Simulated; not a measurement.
# VF3K, a composed functional: a self-consistent calculation at fixed positions

Program: an electronic-structure code (development build), plane waves with its own PAW datasets. The cell is strained, with displaced atoms. It was generated, and needn't be a real material.

## Input

Lengths are in Å, energies in eV and positions fractional. Keys for the starting density, mixing and convergence are left out.

```yaml
crystal:
  lattice:
    - [4.075523, 0.037874, 0.10527]
    - [0.037874, 4.162541, -0.06511]
    - [0.10527, -0.06511, 3.960134]
  atoms:
    - { symbol: V, position: [0.539646, 0.475977, 0.501671], spin: 2.0 }
    - { symbol: F, position: [0.491507, 0.521601, 0.95356] }
    - { symbol: F, position: [0.985554, 0.505639, 0.490665] }
    - { symbol: F, position: [0.487866, 0.006324, 0.483036] }
    - { symbol: K, position: [0.042622, 0.984332, 0.002612] }
kpoints:
  mp_grid: { grid: [3, 3, 3], shift: [0, 0, 0] }
magnetization:
  spin_polarized: true
scf:
  occupations: { method: methfessel_paxton, width: 0.1176 }
hamiltonian:
  pseudopotentials: { kind: paw }
  xc:
    exchange: pbe
    correlation: pbe
    exx: { coeff: 0.266, omega: 0.148 }
basis:
  ecutwfc: 420
```

## Result

The hybrid ran on the mesh above. Its free energy and density were then corrected to a 5×4×5 mesh, by adding the change that a PBE run showed between the two meshes.

- Free energy: -6880.1044 eV per cell, -1376.0209 eV per atom (its zero depends on the PAW datasets)
- Valence electrons: 43
- k-points at the start of the run: 14
- Spin: collinear
- Total spin moment of the cell: about 3.0 μB

Electrons near each atom are the smooth valence density's integral over a sphere (radii in Å: V 1.40, F 0.96, K 1.40). The spheres may overlap, only waves up to 11 Å⁻¹ are summed, and the values aren't ionic charges. The spin moments are the program's own, from other spheres that don't overlap.

| Atom | Electrons | Spin moment, μB |
|---|---|---|
| V 1 | 13.05 | 1.99 |
| F 2 | 6.85 | 0.04 |
| F 3 | 6.83 | 0.04 |
| F 4 | 6.79 | 0.03 |
| K 5 | 7.85 | 0.00 |

Long-wave Fourier components of the smooth valence density, as its integral over the cell times exp(-iG·r), in electrons:

| h k l | d, Å | Re | Im |
|---|---|---|---|
| 0 1 0 | 4.160 | -9.76 | -0.06 |
| 1 0 0 | 4.071 | -9.78 | 0.53 |
| 0 0 1 | 3.954 | -10.0 | 0.75 |
| 1 1 0 | 2.939 | 7.68 | -2.61 |
| 1 0 1 | 2.914 | 7.53 | -5.20 |
| 0 1 -1 | 2.914 | 8.10 | 4.47 |
| 1 -1 0 | 2.881 | 6.63 | -5.26 |
| 0 1 1 | 2.820 | 7.47 | 0.47 |
| 1 0 -1 | 2.764 | 7.11 | -2.13 |
| 1 -1 1 | 2.398 | 10.8 | 5.57 |
| 1 1 1 | 2.376 | 10.9 | 2.27 |
| 1 1 -1 | 2.342 | 10.6 | -2.04 |
| 1 -1 -1 | 2.265 | 10.8 | 1.24 |
| 0 2 0 | 2.080 | 21.4 | 0.68 |

This state isn't known to be the ground state.
